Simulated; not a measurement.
# BNSiH4, r2SCAN: a self-consistent calculation at fixed positions

Program: an electronic-structure code (development build), plane waves with its own PAW datasets. The system is an isolated atom, molecule or cluster in a periodic box.

## Input

Lengths are in Å, energies in eV and positions fractional. Keys for the starting density, mixing and convergence are left out.

```yaml
crystal:
  lattice:
    - [12.790281, 0.0, 0.0]
    - [0.0, 12.631226, 0.0]
    - [0.0, 0.0, 15.149455]
  atoms:
    - { symbol: B, position: [0.458286236, 0.554018507, 0.416704982] }
    - { symbol: "N", position: [0.418085008, 0.547822722, 0.49976702] }
    - { symbol: Si, position: [0.491305992, 0.492354547, 0.587778989] }
    - { symbol: H, position: [0.492807763, 0.556051843, 0.352978012] }
    - { symbol: H, position: [0.528634283, 0.576650396, 0.647021988] }
    - { symbol: H, position: [0.581914992, 0.433013747, 0.552504518] }
    - { symbol: H, position: [0.429077485, 0.423349604, 0.643291131] }
kpoints:
  mp_grid: { grid: [1, 1, 1], shift: [0.0, 0.0, 0.0] }
magnetization:
  spin_polarized: false
scf:
  occupations: { method: fermi_dirac, width: 0.0878 }
  lower_state_search: "off"
hamiltonian:
  pseudopotentials: { kind: paw }
  xc: r2scan
basis:
  ecutwfc: 500
```

## Result

- Free energy: -1243.6497 eV per cell, -177.6642 eV per atom (its zero depends on the PAW datasets)
- Energy extrapolated to zero smearing: -1243.6497 eV per cell
- Valence electrons: 16
- k-points at the start of the run: 1
- Spin: not polarised

Electrons near each atom are the smooth valence density's integral over a sphere (radii in Å: B 1.15, N 1.02, Si 1.40, H 0.66). The spheres may overlap, only waves up to 11 Å⁻¹ are summed, and the values aren't ionic charges.

| Atom | Electrons |
|---|---|
| B 1 | 3.56 |
| N 2 | 5.12 |
| Si 3 | 4.32 |
| H 4 | 0.88 |
| H 5 | 0.74 |
| H 6 | 0.74 |
| H 7 | 0.76 |

Long-wave Fourier components of the smooth valence density, as its integral over the cell times exp(-iG·r), in electrons:

| h k l | d, Å | Re | Im |
|---|---|---|---|
| 0 0 1 | 15.149 | -13.5 | 1.76 |
| 1 0 0 | 12.790 | -14.4 | -3.24 |
| 0 1 0 | 12.631 | -14.6 | 2.16 |
| 1 0 1 | 9.773 | 11.7 | 1.40 |
| 1 0 -1 | 9.773 | 12.2 | 4.54 |
| 0 1 1 | 9.701 | 13.2 | -3.47 |
| 0 1 -1 | 9.701 | 11.4 | -0.36 |
| 1 1 0 | 8.987 | 14.0 | 1.03 |
| 1 -1 0 | 8.987 | 12.2 | 4.95 |
| 1 1 1 | 7.729 | -12.5 | 0.07 |
| 1 1 -1 | 7.729 | -11.3 | -2.15 |
| 1 -1 1 | 7.729 | -9.00 | -2.80 |
| 1 -1 -1 | 7.729 | -11.0 | -6.12 |
| 0 0 2 | 7.575 | 7.66 | -2.28 |

This state isn't known to be the ground state.
